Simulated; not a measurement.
# Hf2Cr4, a composed functional: a self-consistent calculation at fixed positions

Program: an electronic-structure code (development build), plane waves with its own PAW datasets. The cell is a known structure type with other elements put in, at an estimated volume. It was generated, and needn't be a real material.

## Input

Lengths are in Å, energies in eV and positions fractional. Keys for the starting density, mixing and convergence are left out.

```yaml
crystal:
  lattice:
    - [0.0, 3.666745, 3.666745]
    - [3.666745, 0.0, 3.666745]
    - [3.666745, 3.666745, 0.0]
  atoms:
    - { symbol: Hf, position: [0.0, 0.0, 0.0], spin: 0.0 }
    - { symbol: Hf, position: [0.25, 0.25, 0.25], spin: 0.0 }
    - { symbol: Cr, position: [0.625, 0.625, 0.625], spin: 3.0 }
    - { symbol: Cr, position: [0.125, 0.625, 0.625], spin: 3.0 }
    - { symbol: Cr, position: [0.625, 0.625, 0.125], spin: 3.0 }
    - { symbol: Cr, position: [0.625, 0.125, 0.625], spin: 3.0 }
kpoints:
  mp_grid: { grid: [4, 4, 4], shift: [0, 0, 0] }
magnetization:
  spin_polarized: true
scf:
  occupations: { method: cold, width: 0.0137 }
hamiltonian:
  pseudopotentials: { kind: paw }
  xc: { preset: r2scan0, exx: 0.064 }
basis:
  ecutwfc: 500
```

## Result

- Free energy: -44991.7005 eV per cell, -7498.6168 eV per atom (its zero depends on the PAW datasets)
- Energy extrapolated to zero smearing: -44991.7005 eV per cell
- Valence electrons: 108
- k-points at the start of the run: 8
- Spin: collinear
- Total spin moment of the cell: about -0.1 μB

Electrons near each atom are the smooth valence density's integral over a sphere (radii in Å: Hf 1.40, Cr 1.40). The spheres may overlap, only waves up to 11 Å⁻¹ are summed, and the values aren't ionic charges. The spin moments are the program's own, from other spheres that don't overlap.

| Atom | Electrons | Spin moment, μB |
|---|---|---|
| Hf 1 | 23.94 | 0.00 |
| Hf 2 | 23.94 | 0.00 |
| Cr 3 | 13.51 | 2.89 |
| Cr 4 | 13.51 | -2.93 |
| Cr 5 | 13.51 | -2.94 |
| Cr 6 | 13.51 | 2.89 |

Long-wave Fourier components of the smooth valence density, as its integral over the cell times exp(-iG·r), in electrons:

| h k l | d, Å | Re | Im |
|---|---|---|---|
| 0 0 1 | 4.234 | 4.87 | -4.87 |
| 0 1 0 | 4.234 | 4.87 | -4.87 |
| 1 0 0 | 4.234 | 4.87 | -4.87 |
| 1 1 1 | 4.234 | 4.87 | 4.87 |
| 0 1 -1 | 2.593 | 31.2 | 0.00 |
| 1 0 -1 | 2.593 | 31.1 | 0.00 |
| 1 1 2 | 2.593 | 31.2 | 0.00 |
| 1 2 1 | 2.593 | 31.1 | 0.00 |
| 1 -1 0 | 2.593 | 31.2 | 0.00 |
| 2 1 1 | 2.593 | 31.2 | 0.00 |
| 0 1 2 | 2.211 | 23.8 | 23.8 |
| 0 2 1 | 2.211 | 23.8 | 23.8 |
| 1 0 2 | 2.211 | 23.9 | 23.9 |
| 1 1 -1 | 2.211 | 23.8 | -23.8 |

This state isn't known to be the ground state.
